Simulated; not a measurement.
# S4C4Pb2N4, a composed functional: a self-consistent calculation at fixed positions

Program: an electronic-structure code (development build), plane waves with its own PAW datasets. The cell matches entry 2106398 of the Crystallography Open Database, at 0.982 times its volume per atom.

## Input

Lengths are in Å, energies in eV and positions fractional. Keys for the starting density, mixing and convergence are left out.

```yaml
crystal:
  lattice:
    - [4.800731, 3.251836, 0.0]
    - [4.800731, -3.251836, 0.0]
    - [0.339177, 0.0, -8.195123]
  atoms:
    - { symbol: S, position: [0.23562, 0.35094, 0.8282] }
    - { symbol: S, position: [0.64906, 0.76438, 0.6718] }
    - { symbol: S, position: [0.76438, 0.64906, 0.1718] }
    - { symbol: S, position: [0.35094, 0.23562, 0.3282] }
    - { symbol: C, position: [0.51676, 0.24676, 0.89751] }
    - { symbol: C, position: [0.75324, 0.48324, 0.60249] }
    - { symbol: C, position: [0.48324, 0.75324, 0.10249] }
    - { symbol: C, position: [0.24676, 0.51676, 0.39751] }
    - { symbol: Pb, position: [0.11187, 0.88813, 0.75] }
    - { symbol: Pb, position: [0.88813, 0.11187, 0.25] }
    - { symbol: "N", position: [0.7177, 0.1675, 0.94707] }
    - { symbol: "N", position: [0.8325, 0.2823, 0.55293] }
    - { symbol: "N", position: [0.2823, 0.8325, 0.05293] }
    - { symbol: "N", position: [0.1675, 0.7177, 0.44707] }
kpoints:
  mp_grid: { grid: [4, 4, 3], shift: [0.0, 0.0, 0.0] }
magnetization:
  spin_polarized: false
scf:
  occupations: { method: fermi_dirac }
  lower_state_search: "off"
hamiltonian:
  pseudopotentials: { kind: paw }
  xc: { exchange: r2scan, correlation: pbesol }
basis:
  ecutwfc: 500
```

## Result

- Free energy: -30058.1533 eV per cell, -2147.0110 eV per atom (its zero depends on the PAW datasets)
- Energy extrapolated to zero smearing: -30058.1533 eV per cell
- Valence electrons: 88
- k-points at the start of the run: 17
- Spin: not polarised

Electrons near each atom are the smooth valence density's integral over a sphere (radii in Å: S 1.32, C 1.06, Pb 1.40, N 1.02). The spheres may overlap, only waves up to 11 Å⁻¹ are summed, and the values aren't ionic charges.

| Atom | Electrons |
|---|---|
| S 1 | 5.70 |
| S 2 | 5.70 |
| S 3 | 5.70 |
| S 4 | 5.70 |
| C 5 | 4.88 |
| C 6 | 4.88 |
| C 7 | 4.88 |
| C 8 | 4.88 |
| Pb 9 | 11.73 |
| Pb 10 | 11.73 |
| N 11 | 5.37 |
| N 12 | 5.37 |
| N 13 | 5.37 |
| N 14 | 5.37 |

Long-wave Fourier components of the smooth valence density, as its integral over the cell times exp(-iG·r), in electrons:

| h k l | d, Å | Re | Im |
|---|---|---|---|
| 0 1 0 | 5.383 | 8.44 | 0.00 |
| 1 0 0 | 5.383 | 8.44 | 0.00 |
| 1 1 0 | 4.797 | 20.1 | 0.00 |
| 0 1 1 | 4.548 | 2.32 | 0.00 |
| 1 0 1 | 4.548 | -2.32 | 0.00 |
| 0 1 -1 | 4.452 | 13.0 | 0.00 |
| 1 0 -1 | 4.452 | -13.0 | 0.00 |
| 0 0 2 | 4.098 | -11.3 | 0.00 |
| 0 1 2 | 3.298 | 2.37 | 0.00 |
| 1 0 2 | 3.298 | 2.37 | 0.00 |
| 1 -1 0 | 3.252 | -3.26 | 0.00 |
| 0 1 -2 | 3.225 | -22.3 | 0.00 |
| 1 0 -2 | 3.225 | -22.3 | 0.00 |
| 1 1 2 | 3.181 | -21.2 | 0.00 |

This state isn't known to be the ground state.
